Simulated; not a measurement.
# MoCl2, a composed functional: a self-consistent calculation at fixed positions

Program: an electronic-structure code (development build), plane waves with its own PAW datasets. The cell is a known structure type with other elements put in, at an estimated volume. It was generated, and needn't be a real material.

## Input

Lengths are in Å, energies in eV and positions fractional. Keys for the starting density, mixing and convergence are left out.

```yaml
crystal:
  lattice:
    - [3.57556088, 0.0, 0.0]
    - [-1.78778094, 3.09653007, 0.0]
    - [0.0, 0.0, 5.89902368]
  atoms:
    - { symbol: Mo, position: [0.0, 0.0, 0.0], spin: 2.0 }
    - { symbol: Cl, position: [0.33333, 0.66667, 0.25] }
    - { symbol: Cl, position: [0.66667, 0.33333, 0.75] }
kpoints:
  mp_grid: { grid: [6, 6, 3], shift: [0, 0, 0] }
magnetization:
  spin_polarized: true
scf:
  occupations: { method: cold, width: 0.0657 }
hamiltonian:
  pseudopotentials: { kind: paw }
  xc:
    exchange: pbe
    correlation: pbe
    exx: { coeff: 0.47, omega: 0.137 }
basis:
  ecutwfc: 420
```

## Result

- Free energy: -7123.4796 eV per cell, -2374.4932 eV per atom (its zero depends on the PAW datasets)
- Energy extrapolated to zero smearing: -7123.4796 eV per cell
- Valence electrons: 28
- k-points at the start of the run: 17
- Spin: collinear
- Total spin moment of the cell: about 2.0 μB

Electrons near each atom are the smooth valence density's integral over a sphere (radii in Å: Mo 1.40, Cl 1.28). The spheres may overlap, only waves up to 11 Å⁻¹ are summed, and the values aren't ionic charges. The spin moments are the program's own, from other spheres that don't overlap.

| Atom | Electrons | Spin moment, μB |
|---|---|---|
| Mo 1 | 12.44 | 1.52 |
| Cl 2 | 6.33 | 0.01 |
| Cl 3 | 6.33 | 0.01 |

Long-wave Fourier components of the smooth valence density, as its integral over the cell times exp(-iG·r), in electrons:

| h k l | d, Å | Re | Im |
|---|---|---|---|
| 0 0 1 | 5.899 | 11.7 | 0.00 |
| 0 1 0 | 3.096 | 4.31 | 0.00 |
| 1 0 0 | 3.096 | 4.22 | 0.00 |
| 1 -1 0 | 3.096 | 4.31 | 0.00 |
| 0 0 2 | 2.950 | 0.85 | 0.00 |
| 0 1 1 | 2.742 | 12.2 | 0.00 |
| 0 1 -1 | 2.742 | 1.78 | 0.00 |
| 1 0 1 | 2.742 | 1.63 | 0.00 |
| 1 0 -1 | 2.742 | 12.2 | 0.00 |
| 1 -1 1 | 2.742 | 12.2 | 0.00 |
| 1 -1 -1 | 2.742 | 1.78 | 0.00 |
| 0 1 2 | 2.136 | 6.66 | 0.00 |
| 0 1 -2 | 2.136 | 6.75 | 0.00 |
| 1 0 2 | 2.136 | 6.51 | 0.00 |

This state isn't known to be the ground state.
